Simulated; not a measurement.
# Na2B2F8, PBE: a self-consistent calculation at fixed positions

Program: an electronic-structure code (development build), plane waves with its own PAW datasets. The cell is strained, with displaced atoms. It was generated, and needn't be a real material.

## Input

Lengths are in Å, energies in eV and positions fractional. Keys for the starting density, mixing and convergence are left out.

```yaml
crystal:
  lattice:
    - [3.412854, 3.124683, -0.030297]
    - [3.498926, -3.218658, -0.026378]
    - [0.056301, 0.004251, -6.781949]
  atoms:
    - { symbol: Na, position: [0.640613, 0.32819, 0.746375] }
    - { symbol: Na, position: [0.349628, 0.654991, 0.247192] }
    - { symbol: B, position: [0.159552, 0.845887, 0.74629] }
    - { symbol: B, position: [0.834408, 0.150998, 0.25587] }
    - { symbol: F, position: [0.299962, 0.690169, 0.908498] }
    - { symbol: F, position: [0.704029, 0.261299, 0.404216] }
    - { symbol: F, position: [0.68649, 0.29807, 0.094734] }
    - { symbol: F, position: [0.323714, 0.712302, 0.586228] }
    - { symbol: F, position: [0.177978, 0.154242, 0.741801] }
    - { symbol: F, position: [0.824029, 0.900387, 0.234892] }
    - { symbol: F, position: [0.12231, 0.20046, 0.233887] }
    - { symbol: F, position: [0.878862, 0.802436, 0.730827] }
kpoints:
  mp_grid: { grid: [4, 4, 3], shift: [0.5, 0.5, 0.5] }
magnetization:
  spin_polarized: false
scf:
  occupations: { method: fermi_dirac }
  lower_state_search: "off"
hamiltonian:
  pseudopotentials: { kind: paw }
  xc: pbe
basis:
  ecutwfc: 420
```

## Result

- Free energy: -9762.9427 eV per cell, -813.5786 eV per atom (its zero depends on the PAW datasets)
- Energy extrapolated to zero smearing: -9762.9427 eV per cell
- Valence electrons: 80
- k-points at the start of the run: 24
- Spin: not polarised

Electrons near each atom are the smooth valence density's integral over a sphere (radii in Å: Na 1.40, B 1.15, F 0.96). The spheres may overlap, only waves up to 11 Å⁻¹ are summed, and the values aren't ionic charges.

| Atom | Electrons |
|---|---|
| Na 1 | 8.24 |
| Na 2 | 8.23 |
| B 3 | 5.72 |
| B 4 | 8.11 |
| F 5 | 6.81 |
| F 6 | 6.97 |
| F 7 | 6.85 |
| F 8 | 6.83 |
| F 9 | 6.79 |
| F 10 | 7.01 |
| F 11 | 6.87 |
| F 12 | 6.87 |

Long-wave Fourier components of the smooth valence density, as its integral over the cell times exp(-iG·r), in electrons:

| h k l | d, Å | Re | Im |
|---|---|---|---|
| 0 0 1 | 6.781 | -0.05 | -0.49 |
| 0 1 0 | 4.737 | 0.81 | -2.40 |
| 1 0 0 | 4.610 | -1.68 | -0.12 |
| 0 1 1 | 3.902 | -7.56 | -2.04 |
| 0 1 -1 | 3.865 | 4.25 | 0.88 |
| 1 0 1 | 3.834 | 6.22 | -1.20 |
| 1 0 -1 | 3.791 | -5.70 | -0.21 |
| 1 1 0 | 3.455 | 30.7 | 2.85 |
| 0 0 2 | 3.391 | -29.8 | -4.62 |
| 1 -1 0 | 3.171 | -3.56 | 3.56 |
| 1 1 1 | 3.099 | 0.51 | -1.82 |
| 1 1 -1 | 3.058 | -0.26 | 2.67 |
| 1 -1 1 | 2.874 | 16.5 | 0.72 |
| 1 -1 -1 | 2.871 | -14.7 | -1.46 |

This state isn't known to be the ground state.
